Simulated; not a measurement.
# F6NaMnCs2, a composed functional: a self-consistent calculation at fixed positions

Program: an electronic-structure code (development build), plane waves with its own PAW datasets. The cell is a slab in vacuum. It was generated, and needn't be a real material.

## Input

Lengths are in Å, energies in eV and positions fractional. Keys for the starting density, mixing and convergence are left out.

```yaml
crystal:
  lattice:
    - [6.237768, 0.0, 0.0]
    - [3.14366, -5.626593, 0.0]
    - [0.0, 0.0, 18.06939]
  atoms:
    - { symbol: F, position: [0.116447, 0.552514, 0.277847] }
    - { symbol: F, position: [0.396251, 0.401773, 0.15498] }
    - { symbol: F, position: [0.40912, 0.965895, 0.15536] }
    - { symbol: F, position: [0.124769, 0.112966, 0.275701] }
    - { symbol: F, position: [0.550947, 0.10551, 0.272651] }
    - { symbol: F, position: [0.986607, 0.386359, 0.158983] }
    - { symbol: Na, position: [0.57462, 0.601801, 0.073507] }
    - { symbol: Mn, position: [0.266243, 0.247862, 0.212608] }
    - { symbol: Cs, position: [0.249863, 0.253888, 0.000403] }
    - { symbol: Cs, position: [0.948288, 0.908785, 0.140272] }
kpoints:
  mp_grid: { grid: [4, 3, 1], shift: [0.0, 0.0, 0.0] }
magnetization:
  spin_polarized: false
scf:
  occupations: { method: fermi_dirac }
  lower_state_search: "off"
hamiltonian:
  pseudopotentials: { kind: paw }
  xc: { exchange: r2scan, correlation: pbesol }
basis:
  ecutwfc: 500
```

## Result

- Free energy: -21660.3990 eV per cell, -2166.0399 eV per atom (its zero depends on the PAW datasets)
- Energy extrapolated to zero smearing: -21660.1696 eV per cell
- Valence electrons: 84
- k-points at the start of the run: 7
- Spin: not polarised

Electrons near each atom are the smooth valence density's integral over a sphere (radii in Å: F 0.96, Na 1.40, Mn 1.40, Cs 1.40). The spheres may overlap, only waves up to 11 Å⁻¹ are summed, and the values aren't ionic charges.

| Atom | Electrons |
|---|---|
| F 1 | 6.61 |
| F 2 | 6.75 |
| F 3 | 6.75 |
| F 4 | 6.65 |
| F 5 | 6.65 |
| F 6 | 6.76 |
| Na 7 | 8.14 |
| Mn 8 | 15.49 |
| Cs 9 | 6.68 |
| Cs 10 | 6.67 |

Long-wave Fourier components of the smooth valence density, as its integral over the cell times exp(-iG·r), in electrons:

| h k l | d, Å | Re | Im |
|---|---|---|---|
| 0 0 1 | 18.069 | 33.3 | -63.4 |
| 0 0 2 | 9.035 | -29.1 | -33.1 |
| 0 0 3 | 6.023 | -16.6 | 12.9 |
| 0 1 0 | 5.627 | -1.13 | -24.0 |
| 1 1 0 | 5.466 | -25.2 | 0.61 |
| 1 0 0 | 5.446 | -3.47 | -27.4 |
| 0 1 1 | 5.372 | -24.7 | -7.39 |
| 0 1 -1 | 5.372 | 14.6 | -3.64 |
| 1 1 1 | 5.232 | -2.79 | 15.0 |
| 1 1 -1 | 5.232 | -9.95 | -25.5 |
| 1 0 1 | 5.214 | -28.1 | -7.03 |
| 1 0 -1 | 5.214 | 15.8 | -7.38 |
| 0 1 2 | 4.776 | -10.4 | 20.6 |
| 0 1 -2 | 4.776 | -3.49 | 11.6 |

This state isn't known to be the ground state.
